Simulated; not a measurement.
# SrCoO3, a composed functional: a self-consistent calculation at fixed positions

Program: an electronic-structure code (development build), plane waves with its own PAW datasets. The cell matches entry 1551939 of the Crystallography Open Database, at 1.002 times its volume per atom.

## Input

Lengths are in Å, energies in eV and positions fractional. Keys for the starting density, mixing and convergence are left out.

```yaml
crystal:
  lattice:
    - [3.83128575, 0.0, 0.0]
    - [0.0, 3.83128575, 0.0]
    - [0.0, 0.0, 3.83128575]
  atoms:
    - { symbol: Sr, position: [0.0, 0.0, 0.0], spin: 0.0 }
    - { symbol: Co, position: [0.5, 0.5, 0.5], spin: 3.0 }
    - { symbol: O, position: [0.5, 0.5, 0.0], spin: 0.0 }
    - { symbol: O, position: [0.0, 0.5, 0.5], spin: 0.0 }
    - { symbol: O, position: [0.5, 0.0, 0.5], spin: 0.0 }
kpoints:
  mp_grid: { grid: [5, 5, 5], shift: [0, 0, 0] }
magnetization:
  spin_polarized: true
scf:
  occupations: { method: cold, width: 0.0168 }
hamiltonian:
  pseudopotentials: { kind: paw }
  xc: { exchange: pbesol, correlation: pbesol, exx: { coeff: 0.281 } }
basis:
  ecutwfc: 420
```

## Result

- Free energy: -10302.8237 eV per cell, -2060.5647 eV per atom (its zero depends on the PAW datasets)
- Energy extrapolated to zero smearing: -10302.8237 eV per cell
- Valence electrons: 45
- k-points at the start of the run: 10
- Spin: collinear
- Total spin moment of the cell: about 3.0 μB

Electrons near each atom are the smooth valence density's integral over a sphere (radii in Å: Sr 1.40, Co 1.39, O 0.95). The spheres may overlap, only waves up to 11 Å⁻¹ are summed, and the values aren't ionic charges. The spin moments are the program's own, from other spheres that don't overlap.

| Atom | Electrons | Spin moment, μB |
|---|---|---|
| Sr 1 | 8.08 | 0.00 |
| Co 2 | 17.46 | 2.71 |
| O 3 | 5.69 | 0.11 |
| O 4 | 5.69 | 0.11 |
| O 5 | 5.68 | -0.08 |

Long-wave Fourier components of the smooth valence density, as its integral over the cell times exp(-iG·r), in electrons:

| h k l | d, Å | Re | Im |
|---|---|---|---|
| 0 0 1 | 3.831 | -12.7 | 0.00 |
| 0 1 0 | 3.831 | -12.7 | 0.00 |
| 1 0 0 | 3.831 | -12.7 | 0.00 |
| 0 1 1 | 2.709 | 11.4 | 0.00 |
| 0 1 -1 | 2.709 | 11.4 | 0.00 |
| 1 0 1 | 2.709 | 11.5 | 0.00 |
| 1 0 -1 | 2.709 | 11.3 | 0.00 |
| 1 1 0 | 2.709 | 11.4 | 0.00 |
| 1 -1 0 | 2.709 | 11.4 | 0.00 |
| 1 1 1 | 2.212 | 2.96 | 0.00 |
| 1 1 -1 | 2.212 | 3.02 | 0.00 |
| 1 -1 1 | 2.212 | 2.96 | 0.00 |
| 1 -1 -1 | 2.212 | 3.02 | 0.00 |
| 0 0 2 | 1.916 | 19.6 | 0.00 |

This state isn't known to be the ground state.
